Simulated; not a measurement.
# Co2CaS2, PBE0: a self-consistent calculation at fixed positions

Program: an electronic-structure code (development build), plane waves with its own PAW datasets. The cell is a known structure type with other elements put in, at an estimated volume. It was generated, and needn't be a real material.

## Input

Lengths are in Å, energies in eV and positions fractional. Keys for the starting density, mixing and convergence are left out.

```yaml
crystal:
  lattice:
    - [1.96919094, 3.41073814, 0.0]
    - [-1.96919094, 3.41073814, 0.0]
    - [0.0, 0.0, 6.52032016]
  atoms:
    - { symbol: Co, position: [0.3333, 0.3334, 0.37649], spin: 3.0 }
    - { symbol: Co, position: [0.6667, 0.6666, 0.62351], spin: -3.0 }
    - { symbol: Ca, position: [0.0, 0.0, 0.0], spin: 0.0 }
    - { symbol: S, position: [0.3333, 0.3334, 0.7463], spin: 0.0 }
    - { symbol: S, position: [0.6667, 0.6666, 0.2537], spin: 0.0 }
kpoints:
  mp_grid: { grid: [5, 5, 3], shift: [0, 0, 0] }
magnetization:
  spin_polarized: true
scf:
  occupations: { method: fermi_dirac, width: 0.0473 }
hamiltonian:
  pseudopotentials: { kind: paw }
  xc: pbe0
basis:
  ecutwfc: 420
```

## Result

- Free energy: -13877.5933 eV per cell, -2775.5187 eV per atom (its zero depends on the PAW datasets)
- Energy extrapolated to zero smearing: -13877.5933 eV per cell
- Valence electrons: 56
- k-points at the start of the run: 24
- Spin: collinear
- Total spin moment of the cell: about 0.0 μB

Electrons near each atom are the smooth valence density's integral over a sphere (radii in Å: Co 1.39, Ca 1.40, S 1.32). The spheres may overlap, only waves up to 11 Å⁻¹ are summed, and the values aren't ionic charges. The spin moments are the program's own, from other spheres that don't overlap.

| Atom | Electrons | Spin moment, μB |
|---|---|---|
| Co 1 | 16.49 | 1.85 |
| Co 2 | 16.49 | -1.85 |
| Ca 3 | 8.47 | 0.00 |
| S 4 | 5.55 | -0.01 |
| S 5 | 5.55 | 0.01 |

Long-wave Fourier components of the smooth valence density, as its integral over the cell times exp(-iG·r), in electrons:

| h k l | d, Å | Re | Im |
|---|---|---|---|
| 0 0 1 | 6.520 | -14.2 | 0.00 |
| 0 1 0 | 3.411 | -10.5 | 0.00 |
| 1 0 0 | 3.411 | -10.4 | 0.00 |
| 1 1 0 | 3.411 | -10.4 | 0.00 |
| 0 0 2 | 3.260 | 0.31 | 0.00 |
| 0 1 1 | 3.022 | 3.96 | 0.00 |
| 0 1 -1 | 3.022 | 25.4 | 0.00 |
| 1 0 1 | 3.022 | 3.94 | 0.00 |
| 1 0 -1 | 3.022 | 25.4 | 0.00 |
| 1 1 1 | 3.022 | 25.4 | 0.00 |
| 1 1 -1 | 3.022 | 3.94 | 0.00 |
| 0 1 2 | 2.357 | 24.6 | 0.00 |
| 0 1 -2 | 2.357 | -13.1 | 0.00 |
| 1 0 2 | 2.357 | 24.6 | 0.00 |

This state isn't known to be the ground state. A hybrid can settle in a wrong state on a partly filled d or f shell, so these values are doubtful.
